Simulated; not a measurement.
# Rh4Y2Si4, a composed functional: a self-consistent calculation at fixed positions

Program: an electronic-structure code (development build), plane waves with its own PAW datasets. The cell is a slab in vacuum. It was generated, and needn't be a real material.

## Input

Lengths are in Å, energies in eV and positions fractional. Keys for the starting density, mixing and convergence are left out.

```yaml
crystal:
  lattice:
    - [3.997264, 0.0, 0.0]
    - [0.012916, -4.021735, 0.0]
    - [0.0, 0.0, 20.868427]
  atoms:
    - { symbol: Rh, position: [0.710242, 0.200478, 0.211311] }
    - { symbol: Rh, position: [0.175625, 0.731743, 0.448103] }
    - { symbol: Rh, position: [0.149726, 0.726376, 0.201854] }
    - { symbol: Rh, position: [0.723264, 0.208792, 0.451343] }
    - { symbol: "Y", position: [0.212537, 0.176699, 0.084585] }
    - { symbol: "Y", position: [0.665845, 0.712058, 0.3249] }
    - { symbol: Si, position: [0.70957, 0.683593, 0.146668] }
    - { symbol: Si, position: [0.202859, 0.199102, 0.381996] }
    - { symbol: Si, position: [0.689087, 0.647759, 0.029562] }
    - { symbol: Si, position: [0.224706, 0.174413, 0.257223] }
kpoints:
  mp_grid: { grid: [5, 5, 1], shift: [0.5, 0.5, 0.0] }
magnetization:
  spin_polarized: false
scf:
  occupations: { method: fermi_dirac }
  lower_state_search: "off"
hamiltonian:
  pseudopotentials: { kind: paw }
  xc: { exchange: { rpw86: 0.15, slater: 0.85 }, correlation: pbe }
basis:
  ecutwfc: 420
```

## Result

- Free energy: -34917.0240 eV per cell, -3491.7024 eV per atom (its zero depends on the PAW datasets)
- Energy extrapolated to zero smearing: -34916.8982 eV per cell
- Valence electrons: 106
- k-points at the start of the run: 13
- Spin: not polarised

Electrons near each atom are the smooth valence density's integral over a sphere (radii in Å: Rh 1.40, Y 1.40, Si 1.40). The spheres may overlap, only waves up to 11 Å⁻¹ are summed, and the values aren't ionic charges.

| Atom | Electrons |
|---|---|
| Rh 1 | 16.80 |
| Rh 2 | 16.15 |
| Rh 3 | 16.85 |
| Rh 4 | 16.11 |
| Y 5 | 8.85 |
| Y 6 | 8.86 |
| Si 7 | 4.14 |
| Si 8 | 3.66 |
| Si 9 | 3.04 |
| Si 10 | 4.39 |

Long-wave Fourier components of the smooth valence density, as its integral over the cell times exp(-iG·r), in electrons:

| h k l | d, Å | Re | Im |
|---|---|---|---|
| 0 0 1 | 20.868 | -15.4 | -68.2 |
| 0 0 2 | 10.434 | -3.44 | 0.84 |
| 0 0 3 | 6.956 | -29.5 | -14.2 |
| 0 0 4 | 5.217 | 14.6 | 37.7 |
| 0 0 5 | 4.174 | 16.8 | -30.7 |
| 0 1 0 | 4.022 | 4.90 | 1.22 |
| 1 0 0 | 3.997 | 5.83 | 2.53 |
| 0 1 1 | 3.949 | 2.11 | -6.84 |
| 0 1 -1 | 3.949 | -2.34 | -0.62 |
| 1 0 1 | 3.926 | 2.56 | -8.66 |
| 1 0 -1 | 3.926 | -3.34 | -2.17 |
| 0 1 2 | 3.753 | -5.17 | -5.77 |
| 0 1 -2 | 3.753 | 5.87 | -2.09 |
| 1 0 2 | 3.733 | -5.10 | -8.28 |

This state isn't known to be the ground state.
